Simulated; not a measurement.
# Li3Zn3P3, PBE: a self-consistent calculation at fixed positions

Program: an electronic-structure code (development build), plane waves with its own PAW datasets. The cell is a slab in vacuum. It was generated, and needn't be a real material.

## Input

Lengths are in Å, energies in eV and positions fractional. Keys for the starting density, mixing and convergence are left out.

```yaml
crystal:
  lattice:
    - [4.081718, 0.0, 0.0]
    - [2.000931, 3.588473, 0.0]
    - [0.0, 0.0, 18.702838]
  atoms:
    - { symbol: Li, position: [0.856661, 0.821801, 0.043845] }
    - { symbol: Li, position: [0.198232, 0.150804, 0.23086] }
    - { symbol: Li, position: [0.499411, 0.483476, 0.409554] }
    - { symbol: Zn, position: [0.518483, 0.498186, 0.132084] }
    - { symbol: Zn, position: [0.818543, 0.82375, 0.323118] }
    - { symbol: Zn, position: [0.154348, 0.152248, 0.487547] }
    - { symbol: P, position: [0.115465, 0.193449, 0.092049] }
    - { symbol: P, position: [0.505669, 0.492197, 0.269082] }
    - { symbol: P, position: [0.841556, 0.78196, 0.454423] }
kpoints:
  mp_grid: { grid: [5, 5, 1], shift: [0.0, 0.0, 0.0] }
magnetization:
  spin_polarized: false
scf:
  occupations: { method: fermi_dirac }
  lower_state_search: "off"
hamiltonian:
  pseudopotentials: { kind: paw }
  xc: pbe
basis:
  ecutwfc: 420
```

## Result

- Free energy: -12841.7333 eV per cell, -1426.8593 eV per atom (its zero depends on the PAW datasets)
- Energy extrapolated to zero smearing: -12841.7203 eV per cell
- Valence electrons: 60
- k-points at the start of the run: 13
- Spin: not polarised

Electrons near each atom are the smooth valence density's integral over a sphere (radii in Å: Li 1.40, Zn 1.40, P 1.39). The spheres may overlap, only waves up to 11 Å⁻¹ are summed, and the values aren't ionic charges.

| Atom | Electrons |
|---|---|
| Li 1 | 2.71 |
| Li 2 | 2.92 |
| Li 3 | 2.92 |
| Zn 4 | 11.33 |
| Zn 5 | 11.24 |
| Zn 6 | 11.20 |
| P 7 | 4.58 |
| P 8 | 4.56 |
| P 9 | 4.61 |

Long-wave Fourier components of the smooth valence density, as its integral over the cell times exp(-iG·r), in electrons:

| h k l | d, Å | Re | Im |
|---|---|---|---|
| 0 0 1 | 18.703 | -9.51 | -34.6 |
| 0 0 2 | 9.351 | 5.36 | -0.81 |
| 0 0 3 | 6.234 | -9.21 | -12.4 |
| 0 0 4 | 4.676 | 0.65 | -5.19 |
| 0 0 5 | 3.741 | -21.6 | 0.62 |
| 0 1 0 | 3.588 | -0.95 | 0.49 |
| 1 0 0 | 3.565 | 0.54 | 1.95 |
| 1 1 0 | 3.531 | 0.00 | -2.61 |
| 0 1 1 | 3.524 | -5.26 | 5.20 |
| 0 1 -1 | 3.524 | -14.6 | -3.12 |
| 1 0 1 | 3.502 | -3.42 | 6.29 |
| 1 0 -1 | 3.502 | -15.2 | -1.61 |
| 1 1 1 | 3.470 | 12.9 | 0.00 |
| 1 1 -1 | 3.470 | 6.50 | 4.80 |

This state isn't known to be the ground state.
